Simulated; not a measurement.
# In5AgSe8, a composed functional: a self-consistent calculation at fixed positions

Program: an electronic-structure code (development build), plane waves with its own PAW datasets. The cell is a slab in vacuum. It was generated, and needn't be a real material.

## Input

Lengths are in Å, energies in eV and positions fractional. Keys for the starting density, mixing and convergence are left out.

```yaml
crystal:
  lattice:
    - [5.393676, 0.0, 0.0]
    - [0.06024, 5.642562, 0.0]
    - [0.0, 0.0, 27.67825235]
  atoms:
    - { symbol: In, position: [0.952088, 0.46719, 0.63265936] }
    - { symbol: In, position: [0.476272, 0.963012, 0.41673829] }
    - { symbol: In, position: [0.981104, 0.507393, 0.41841803] }
    - { symbol: In, position: [0.412223, 0.942958, 0.62563624] }
    - { symbol: Ag, position: [0.983741, 0.978305, 0.30710032] }
    - { symbol: In, position: [0.475254, 0.454521, 0.52683249] }
    - { symbol: Se, position: [0.211658, 0.190717, 0.57529618] }
    - { symbol: Se, position: [0.142159, 0.762797, 0.4824011] }
    - { symbol: Se, position: [0.76731, 0.821544, 0.57496669] }
    - { symbol: Se, position: [0.712291, 0.208072, 0.48530744] }
    - { symbol: Se, position: [0.718378, 0.717593, 0.36876692] }
    - { symbol: Se, position: [0.682635, 0.249416, 0.69289969] }
    - { symbol: Se, position: [0.206305, 0.275945, 0.35496876] }
    - { symbol: Se, position: [0.189563, 0.721387, 0.67999324] }
kpoints:
  mp_grid: { grid: [4, 3, 1], shift: [0.0, 0.0, 0.0] }
magnetization:
  spin_polarized: false
scf:
  occupations: { method: fermi_dirac }
  lower_state_search: "off"
hamiltonian:
  pseudopotentials: { kind: paw }
  xc: { exchange: slater, correlation: none }
efield:
  axis: 3
  dipole_correction: true
basis:
  ecutwfc: 420
```

## Result

- Free energy: -76380.4763 eV per cell, -5455.7483 eV per atom (its zero depends on the PAW datasets)
- Energy extrapolated to zero smearing: -76380.4133 eV per cell
- Valence electrons: 212
- k-points at the start of the run: 7
- Spin: not polarised

Electrons near each atom are the smooth valence density's integral over a sphere (radii in Å: In 1.40, Ag 1.40, Se 1.40). The spheres may overlap, only waves up to 11 Å⁻¹ are summed, and the values aren't ionic charges.

| Atom | Electrons |
|---|---|
| In 1 | 11.64 |
| In 2 | 11.52 |
| In 3 | 11.74 |
| In 4 | 11.89 |
| Ag 5 | 17.93 |
| In 6 | 11.72 |
| Se 7 | 15.31 |
| Se 8 | 14.96 |
| Se 9 | 14.98 |
| Se 10 | 15.19 |
| Se 11 | 15.29 |
| Se 12 | 14.78 |
| Se 13 | 14.98 |
| Se 14 | 15.17 |

Long-wave Fourier components of the smooth valence density, as its integral over the cell times exp(-iG·r), in electrons:

| h k l | d, Å | Re | Im |
|---|---|---|---|
| 0 0 1 | 27.678 | -152 | 6.74 |
| 0 0 2 | 13.839 | 31.4 | -6.01 |
| 0 0 3 | 9.226 | 43.7 | 0.32 |
| 0 0 4 | 6.920 | -32.7 | 1.33 |
| 0 1 0 | 5.643 | 13.9 | 3.40 |
| 0 0 5 | 5.536 | -11.9 | 4.01 |
| 0 1 1 | 5.529 | -2.47 | -14.7 |
| 0 1 -1 | 5.529 | -9.07 | 7.95 |
| 1 0 0 | 5.393 | 17.8 | 0.40 |
| 1 0 1 | 5.294 | -3.98 | -15.9 |
| 1 0 -1 | 5.294 | -8.74 | 16.0 |
| 0 1 2 | 5.225 | -10.7 | 4.50 |
| 0 1 -2 | 5.225 | -4.35 | -1.63 |
| 1 0 2 | 5.025 | -19.8 | 11.7 |

This state isn't known to be the ground state.
